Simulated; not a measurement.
# Lu2Si2Al, r2SCAN with spin-orbit coupling: a self-consistent calculation at fixed positions

Program: an electronic-structure code (development build), plane waves with its own PAW datasets. The cell is strained, with displaced atoms. It was generated, and needn't be a real material.

## Input

Lengths are in Å, energies in eV and positions fractional. Keys for the starting density, mixing and convergence are left out.

```yaml
crystal:
  lattice:
    - [-0.057291, 0.080646, 4.101839]
    - [4.146981, -2.78417, 1.933601]
    - [4.188178, 2.760247, -2.054112]
  atoms:
    - { symbol: Lu, position: [0.522601, 0.728596, 0.708015] }
    - { symbol: Lu, position: [0.514641, 0.305299, 0.280466] }
    - { symbol: Si, position: [0.805026, 0.714705, 0.339561] }
    - { symbol: Si, position: [0.184587, 0.318998, 0.714193] }
    - { symbol: Al, position: [0.047263, 0.971045, 0.041812] }
kpoints:
  mp_grid: { grid: [5, 4, 4], shift: [0.5, 0.0, 0.5] }
magnetization:
  noncollinear: true
  spin_orbit: true
scf:
  occupations: { method: fermi_dirac }
hamiltonian:
  pseudopotentials: { kind: paw_fr }
  xc: r2scan
basis:
  ecutwfc: 500
```

## Result

- Free energy: -31258.7805 eV per cell, -6251.7561 eV per atom (its zero depends on the PAW datasets)
- Energy extrapolated to zero smearing: -31258.7477 eV per cell
- Valence electrons: 61
- k-points at the start of the run: 40
- Spin: spinor wavefunctions, with every site's spin moment under 0.01 μB

Electrons near each atom are the smooth valence density's integral over a sphere (radii in Å: Lu 1.40, Si 1.40, Al 1.40). The spheres may overlap, only waves up to 11 Å⁻¹ are summed, and the values aren't ionic charges.

| Atom | Electrons |
|---|---|
| Lu 1 | 22.98 |
| Lu 2 | 22.94 |
| Si 3 | 3.76 |
| Si 4 | 3.64 |
| Al 5 | 2.13 |

Long-wave Fourier components of the smooth valence density, as its integral over the cell times exp(-iG·r), in electrons:

| h k l | d, Å | Re | Im |
|---|---|---|---|
| 0 1 0 | 4.671 | -9.98 | 1.52 |
| 0 0 1 | 4.650 | -9.79 | -0.42 |
| 0 1 1 | 4.166 | -30.5 | 1.24 |
| 1 0 -1 | 3.719 | 6.97 | -2.26 |
| 1 1 0 | 3.637 | 5.45 | -1.69 |
| 1 0 0 | 3.376 | -34.5 | 4.06 |
| 1 1 -1 | 3.251 | -33.0 | 9.47 |
| 0 1 -1 | 2.811 | 31.6 | -4.60 |
| 1 -1 -1 | 2.657 | 28.6 | -1.21 |
| 1 1 1 | 2.590 | 28.4 | -5.41 |
| 1 0 -2 | 2.587 | 27.8 | -4.96 |
| 1 2 0 | 2.539 | 26.6 | -8.96 |
| 0 2 1 | 2.495 | 19.3 | -3.34 |
| 0 1 2 | 2.485 | 19.0 | -0.47 |

This state isn't known to be the ground state.
